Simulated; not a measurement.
# S8Ni4Tl2Ta2, r2SCAN: a self-consistent calculation at fixed positions

Program: an electronic-structure code (development build), plane waves with its own PAW datasets. The cell is a known structure type with other elements put in, at an estimated volume. It was generated, and needn't be a real material.

## Input

Lengths are in Å, energies in eV and positions fractional. Keys for the starting density, mixing and convergence are left out.

```yaml
crystal:
  lattice:
    - [5.503118, 0.0, 0.0]
    - [2.751559, -9.013435, 0.0]
    - [0.0, 0.0, -7.360407]
  atoms:
    - { symbol: S, position: [0.862, 0.78, 0.0018] }
    - { symbol: S, position: [0.862, 0.78, 0.4982] }
    - { symbol: S, position: [0.642, 0.22, 0.9982] }
    - { symbol: S, position: [0.642, 0.22, 0.5018] }
    - { symbol: S, position: [0.458, 0.588, 0.75] }
    - { symbol: S, position: [0.046, 0.412, 0.25] }
    - { symbol: S, position: [0.269, 0.992, 0.75] }
    - { symbol: S, position: [0.261, 0.008, 0.25] }
    - { symbol: Ni, position: [0.1096, 0.7828, 0.75] }
    - { symbol: Ni, position: [0.8924, 0.2172, 0.25] }
    - { symbol: Ni, position: [0.534, 0.0, 0.0] }
    - { symbol: Ni, position: [0.534, 0.0, 0.5] }
    - { symbol: Tl, position: [0.0762, 0.3636, 0.75] }
    - { symbol: Tl, position: [0.4398, 0.6364, 0.25] }
    - { symbol: Ta, position: [0.6124, 0.7732, 0.75] }
    - { symbol: Ta, position: [0.3856, 0.2268, 0.25] }
kpoints:
  mp_grid: { grid: [4, 2, 3], shift: [0.0, 0.0, 0.5] }
magnetization:
  spin_polarized: false
scf:
  occupations: { method: fermi_dirac, width: 0.023 }
  lower_state_search: "off"
hamiltonian:
  pseudopotentials: { kind: paw }
  xc: r2scan
basis:
  ecutwfc: 500
```

## Result

- Free energy: -73443.7327 eV per cell, -4590.2333 eV per atom (its zero depends on the PAW datasets)
- Energy extrapolated to zero smearing: -73443.7171 eV per cell
- Valence electrons: 172
- k-points at the start of the run: 12
- Spin: not polarised

Electrons near each atom are the smooth valence density's integral over a sphere (radii in Å: S 1.32, Ni 1.38, Tl 1.40, Ta 1.40). The spheres may overlap, only waves up to 11 Å⁻¹ are summed, and the values aren't ionic charges.

| Atom | Electrons |
|---|---|
| S 1 | 5.45 |
| S 2 | 5.45 |
| S 3 | 5.45 |
| S 4 | 5.45 |
| S 5 | 5.59 |
| S 6 | 5.59 |
| S 7 | 5.44 |
| S 8 | 5.44 |
| Ni 9 | 17.84 |
| Ni 10 | 17.84 |
| Ni 11 | 17.74 |
| Ni 12 | 17.74 |
| Tl 13 | 11.08 |
| Tl 14 | 11.08 |
| Ta 15 | 11.70 |
| Ta 16 | 11.70 |

Long-wave Fourier components of the smooth valence density, as its integral over the cell times exp(-iG·r), in electrons:

| h k l | d, Å | Re | Im |
|---|---|---|---|
| 0 1 0 | 9.013 | 35.4 | 0.00 |
| 0 1 1 | 5.701 | -42.3 | 0.00 |
| 0 1 -1 | 5.701 | 42.3 | 0.00 |
| 1 0 0 | 5.263 | -22.9 | 0.78 |
| 1 1 0 | 5.263 | -22.9 | 0.78 |
| 0 2 0 | 4.507 | -21.3 | 0.00 |
| 1 0 1 | 4.281 | 8.51 | 8.31 |
| 1 0 -1 | 4.281 | -8.51 | -8.31 |
| 1 1 1 | 4.281 | -8.51 | -8.31 |
| 1 1 -1 | 4.281 | 8.51 | 8.31 |
| 1 2 0 | 4.058 | -34.3 | 14.3 |
| 1 -1 0 | 4.058 | -34.3 | 14.3 |
| 0 2 1 | 3.844 | -27.9 | 0.00 |
| 0 2 -1 | 3.844 | 27.9 | 0.00 |

This state isn't known to be the ground state.
